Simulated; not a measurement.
# As2Cs2H4O8, r2SCAN: a self-consistent calculation at fixed positions

Program: an electronic-structure code (development build), plane waves with its own PAW datasets. The cell is strained, with displaced atoms. It was generated, and needn't be a real material.

## Input

Lengths are in Å, energies in eV and positions fractional. Keys for the starting density, mixing and convergence are left out.

```yaml
crystal:
  lattice:
    - [0.028975, 5.52851, 3.837788]
    - [-0.030629, -5.584499, 3.916777]
    - [5.631681, 0.058905, -3.878493]
  atoms:
    - { symbol: As, position: [0.016936, 0.016062, 0.024136] }
    - { symbol: As, position: [0.737572, 0.251274, 0.497831] }
    - { symbol: Cs, position: [0.489518, 0.494824, 0.016948] }
    - { symbol: Cs, position: [0.236837, 0.737026, 0.476227] }
    - { symbol: H, position: [0.002943, 0.649292, 0.917188] }
    - { symbol: H, position: [0.724131, 0.10129, 0.101371] }
    - { symbol: H, position: [0.850526, 0.975912, 0.591419] }
    - { symbol: H, position: [0.394723, 0.264792, 0.428464] }
    - { symbol: O, position: [0.221864, 0.264329, 0.227816] }
    - { symbol: O, position: [0.042555, 0.971251, 0.767637] }
    - { symbol: O, position: [0.734475, 0.292287, 0.271129] }
    - { symbol: O, position: [0.039877, 0.460591, 0.74348] }
    - { symbol: O, position: [0.034608, 0.777997, 0.051427] }
    - { symbol: O, position: [0.738274, 0.952472, 0.936532] }
    - { symbol: O, position: [0.708113, 0.977556, 0.42782] }
    - { symbol: O, position: [0.529729, 0.261099, 0.567095] }
kpoints:
  mp_grid: { grid: [3, 3, 3], shift: [0.5, 0.0, 0.5] }
magnetization:
  spin_polarized: false
scf:
  occupations: { method: gaussian, width: 0.1192 }
  lower_state_search: "off"
hamiltonian:
  pseudopotentials: { kind: paw }
  xc: r2scan
basis:
  ecutwfc: 500
```

## Result

- Free energy: -25713.4092 eV per cell, -1607.0881 eV per atom (its zero depends on the PAW datasets)
- Energy extrapolated to zero smearing: -25713.4092 eV per cell
- Valence electrons: 100
- k-points at the start of the run: 14
- Spin: not polarised

Electrons near each atom are the smooth valence density's integral over a sphere (radii in Å: As 1.40, Cs 1.40, H 0.66, O 0.95). The spheres may overlap, only waves up to 11 Å⁻¹ are summed, and the values aren't ionic charges.

| Atom | Electrons |
|---|---|
| As 1 | 17.51 |
| As 2 | 16.86 |
| Cs 3 | 6.71 |
| Cs 4 | 6.70 |
| H 5 | 1.17 |
| H 6 | 0.61 |
| H 7 | 0.62 |
| H 8 | 0.79 |
| O 9 | 6.03 |
| O 10 | 5.74 |
| O 11 | 5.83 |
| O 12 | 5.68 |
| O 13 | 6.01 |
| O 14 | 5.89 |
| O 15 | 5.86 |
| O 16 | 5.97 |

Long-wave Fourier components of the smooth valence density, as its integral over the cell times exp(-iG·r), in electrons:

| h k l | d, Å | Re | Im |
|---|---|---|---|
| 0 0 1 | 5.631 | 0.65 | -3.24 |
| 0 1 -1 | 5.581 | 15.8 | 17.2 |
| 1 -1 0 | 5.556 | 0.04 | -1.38 |
| 0 1 0 | 5.550 | 16.2 | -17.4 |
| 1 0 0 | 5.523 | 16.0 | 13.5 |
| 1 0 -1 | 5.495 | 17.8 | -17.9 |
| 1 -1 1 | 3.976 | 34.5 | 0.12 |
| 1 -1 -1 | 3.933 | 34.1 | 1.51 |
| 1 1 -1 | 3.877 | 1.22 | -0.30 |
| 0 1 -2 | 3.247 | 18.1 | -1.19 |
| 1 0 1 | 3.235 | 18.8 | -5.17 |
| 1 -2 1 | 3.229 | 4.49 | 17.3 |
| 0 1 1 | 3.229 | 2.29 | 15.5 |
| 1 0 -2 | 3.219 | 3.84 | 16.5 |

This state isn't known to be the ground state.
